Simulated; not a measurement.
# Ba2F2Zn2P2, a composed functional: a self-consistent calculation at fixed positions

Program: an electronic-structure code (development build), plane waves with its own PAW datasets. The cell is a known structure type with other elements put in, at an estimated volume, with no exact symmetry. It was generated, and needn't be a real material.

## Input

Lengths are in Å, energies in eV and positions fractional. Keys for the starting density, mixing and convergence are left out.

```yaml
crystal:
  lattice:
    - [4.16347929, -0.04339102, 0.0439166]
    - [-0.04339102, 4.17965226, -0.0304707]
    - [0.09676011, -0.0671353, 9.29564854]
  atoms:
    - { symbol: Ba, position: [0.690754, 0.767894, 0.358871] }
    - { symbol: Ba, position: [0.225451, 0.27473, 0.62689] }
    - { symbol: F, position: [0.202359, 0.716458, 0.500724] }
    - { symbol: F, position: [0.728764, 0.287715, 0.507958] }
    - { symbol: Zn, position: [0.22117, 0.7521, 0.996611] }
    - { symbol: Zn, position: [0.725864, 0.249859, 0.983132] }
    - { symbol: P, position: [0.177668, 0.220984, 0.140837] }
    - { symbol: P, position: [0.742102, 0.768954, 0.82897] }
kpoints:
  mp_grid: { grid: [4, 4, 2], shift: [0.5, 0.0, 0.5] }
magnetization:
  spin_polarized: false
scf:
  occupations: { method: fermi_dirac }
  lower_state_search: "off"
hamiltonian:
  pseudopotentials: { kind: paw }
  xc: { exchange: { pbe: 0.43, slater: 0.57 }, correlation: vwn5 }
basis:
  ecutwfc: 420
```

## Result

- Free energy: -21453.4889 eV per cell, -2681.6861 eV per atom (its zero depends on the PAW datasets)
- Energy extrapolated to zero smearing: -21453.4886 eV per cell
- Valence electrons: 68
- k-points at the start of the run: 16
- Spin: not polarised

Electrons near each atom are the smooth valence density's integral over a sphere (radii in Å: Ba 1.40, F 0.96, Zn 1.40, P 1.39). The spheres may overlap, only waves up to 11 Å⁻¹ are summed, and the values aren't ionic charges.

| Atom | Electrons |
|---|---|
| Ba 1 | 7.43 |
| Ba 2 | 7.55 |
| F 3 | 6.80 |
| F 4 | 6.79 |
| Zn 5 | 11.28 |
| Zn 6 | 11.29 |
| P 7 | 4.53 |
| P 8 | 4.50 |

Long-wave Fourier components of the smooth valence density, as its integral over the cell times exp(-iG·r), in electrons:

| h k l | d, Å | Re | Im |
|---|---|---|---|
| 0 0 1 | 9.293 | 2.70 | 1.84 |
| 0 0 2 | 4.647 | 28.7 | 1.18 |
| 0 1 0 | 4.179 | -1.93 | 0.05 |
| 1 0 0 | 4.162 | 1.38 | 0.24 |
| 0 1 -1 | 3.832 | -0.25 | 1.10 |
| 1 0 1 | 3.828 | 2.22 | 0.76 |
| 0 1 1 | 3.791 | 7.24 | -1.22 |
| 1 0 -1 | 3.769 | -0.99 | -0.64 |
| 1 0 2 | 3.133 | -10.2 | -4.28 |
| 0 1 -2 | 3.129 | 7.33 | -2.06 |
| 0 0 3 | 3.098 | 7.85 | 3.90 |
| 0 1 2 | 3.085 | -12.3 | -0.11 |
| 1 0 -2 | 3.069 | 12.4 | 1.65 |
| 1 -1 0 | 2.980 | -17.3 | -1.94 |

This state isn't known to be the ground state.
